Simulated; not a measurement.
# Fe2O2, r2SCAN: a self-consistent calculation at fixed positions

Program: an electronic-structure code (development build), plane waves with its own PAW datasets. The cell is a known structure type with other elements put in, at an estimated volume. It was generated, and needn't be a real material.

## Input

Lengths are in Å, energies in eV and positions fractional. Keys for the starting density, mixing and convergence are left out.

```yaml
crystal:
  lattice:
    - [3.115377, 0.0, 0.0]
    - [-1.557688, 2.697999, 0.0]
    - [0.0, 0.0, 4.992849]
  atoms:
    - { symbol: Fe, position: [0.66667, 0.33333, 0.0] }
    - { symbol: Fe, position: [0.33334, 0.66667, 0.5] }
    - { symbol: O, position: [0.66667, 0.33333, 0.345] }
    - { symbol: O, position: [0.33334, 0.66667, 0.845] }
kpoints:
  mp_grid: { grid: [7, 7, 4], shift: [0.0, 0.0, 0.0] }
magnetization:
  spin_polarized: false
scf:
  occupations: { method: cold, width: 0.0899 }
  lower_state_search: "off"
hamiltonian:
  pseudopotentials: { kind: paw }
  xc: r2scan
basis:
  ecutwfc: 500
```

## Result

- Free energy: -10104.9084 eV per cell, -2526.2271 eV per atom (its zero depends on the PAW datasets)
- Energy extrapolated to zero smearing: -10104.9066 eV per cell
- Valence electrons: 44
- k-points at the start of the run: 24
- Spin: not polarised

Electrons near each atom are the smooth valence density's integral over a sphere (radii in Å: Fe 1.40, O 0.95). The spheres may overlap, only waves up to 11 Å⁻¹ are summed, and the values aren't ionic charges.

| Atom | Electrons |
|---|---|
| Fe 1 | 16.64 |
| Fe 2 | 16.64 |
| O 3 | 5.82 |
| O 4 | 5.82 |

Long-wave Fourier components of the smooth valence density, as its integral over the cell times exp(-iG·r), in electrons:

| h k l | d, Å | Re | Im |
|---|---|---|---|
| 0 1 0 | 2.698 | -14.8 | 0.00 |
| 1 0 0 | 2.698 | -14.8 | 0.00 |
| 1 -1 0 | 2.698 | -14.8 | 0.00 |
| 0 0 2 | 2.496 | 17.6 | 7.17 |
| 1 0 1 | 2.374 | 5.30 | 13.4 |
| 1 0 -1 | 2.374 | -5.30 | 13.4 |
| 1 -1 1 | 2.374 | -5.30 | -13.4 |
| 1 -1 -1 | 2.374 | 5.30 | -13.4 |
| 0 1 1 | 2.374 | -5.30 | -13.4 |
| 0 1 -1 | 2.374 | 5.30 | -13.4 |
| 0 1 2 | 1.832 | -6.80 | -2.40 |
| 0 1 -2 | 1.832 | -6.80 | 2.40 |
| 1 0 2 | 1.832 | -6.80 | -2.40 |
| 1 0 -2 | 1.832 | -6.80 | 2.40 |

This state isn't known to be the ground state.
